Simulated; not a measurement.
# RuI2Cs2Br4, r2SCAN: a self-consistent calculation at fixed positions

Program: an electronic-structure code (development build), plane waves with its own PAW datasets. The cell is a known structure type with other elements put in, then strained and with its atoms displaced. It was generated, and needn't be a real material.

## Input

Lengths are in Å, energies in eV and positions fractional. Keys for the starting density, mixing and convergence are left out.

```yaml
crystal:
  lattice:
    - [-4.305974, 4.233844, 4.543068]
    - [4.265325, -4.212533, 4.48517]
    - [4.307684, 4.214243, -4.523154]
  atoms:
    - { symbol: Ru, position: [0.995819, 0.990593, 0.018244] }
    - { symbol: I, position: [0.356603, 0.34331, 0.985232] }
    - { symbol: I, position: [0.660353, 0.643795, 0.996561] }
    - { symbol: Cs, position: [0.741529, 0.247378, 0.499119] }
    - { symbol: Cs, position: [0.229076, 0.746885, 0.475815] }
    - { symbol: Br, position: [0.222022, 0.237824, 0.455488] }
    - { symbol: Br, position: [0.214354, 0.787385, 0.994553] }
    - { symbol: Br, position: [0.78772, 0.76747, 0.579055] }
    - { symbol: Br, position: [0.773298, 0.215071, 0.000749] }
kpoints:
  mp_grid: { grid: [3, 3, 3], shift: [0.0, 0.0, 0.5] }
magnetization:
  spin_polarized: false
scf:
  occupations: { method: fermi_dirac }
  lower_state_search: "off"
hamiltonian:
  pseudopotentials: { kind: paw }
  xc: r2scan
basis:
  ecutwfc: 500
```

## Result

- Free energy: -43497.6658 eV per cell, -4833.0740 eV per atom (its zero depends on the PAW datasets)
- Energy extrapolated to zero smearing: -43497.5130 eV per cell
- Valence electrons: 96
- k-points at the start of the run: 14
- Spin: not polarised

Electrons near each atom are the smooth valence density's integral over a sphere (radii in Å: Ru 1.40, I 1.40, Cs 1.40, Br 1.40). The spheres may overlap, only waves up to 11 Å⁻¹ are summed, and the values aren't ionic charges.

| Atom | Electrons |
|---|---|
| Ru 1 | 14.66 |
| I 2 | 15.06 |
| I 3 | 15.07 |
| Cs 4 | 6.67 |
| Cs 5 | 6.67 |
| Br 6 | 6.07 |
| Br 7 | 6.09 |
| Br 8 | 6.07 |
| Br 9 | 6.06 |

Long-wave Fourier components of the smooth valence density, as its integral over the cell times exp(-iG·r), in electrons:

| h k l | d, Å | Re | Im |
|---|---|---|---|
| 1 0 -1 | 6.244 | 0.46 | 4.15 |
| 0 1 0 | 6.189 | 0.28 | 0.08 |
| 1 0 0 | 6.183 | 1.91 | 1.36 |
| 0 1 -1 | 6.154 | 0.80 | 2.97 |
| 0 0 1 | 6.019 | 30.8 | 0.36 |
| 1 -1 0 | 6.016 | 30.8 | -4.80 |
| 1 1 -1 | 4.514 | 13.1 | 3.46 |
| 1 -1 -1 | 4.286 | 30.0 | -3.98 |
| 1 -1 1 | 4.224 | 30.8 | -0.73 |
| 2 0 -1 | 3.627 | 12.6 | 3.79 |
| 1 1 -2 | 3.616 | 13.6 | 2.70 |
| 1 1 0 | 3.606 | 11.8 | 2.54 |
| 0 2 -1 | 3.594 | 12.9 | 2.83 |
| 2 -1 -1 | 3.532 | -6.11 | 3.67 |

This state isn't known to be the ground state.
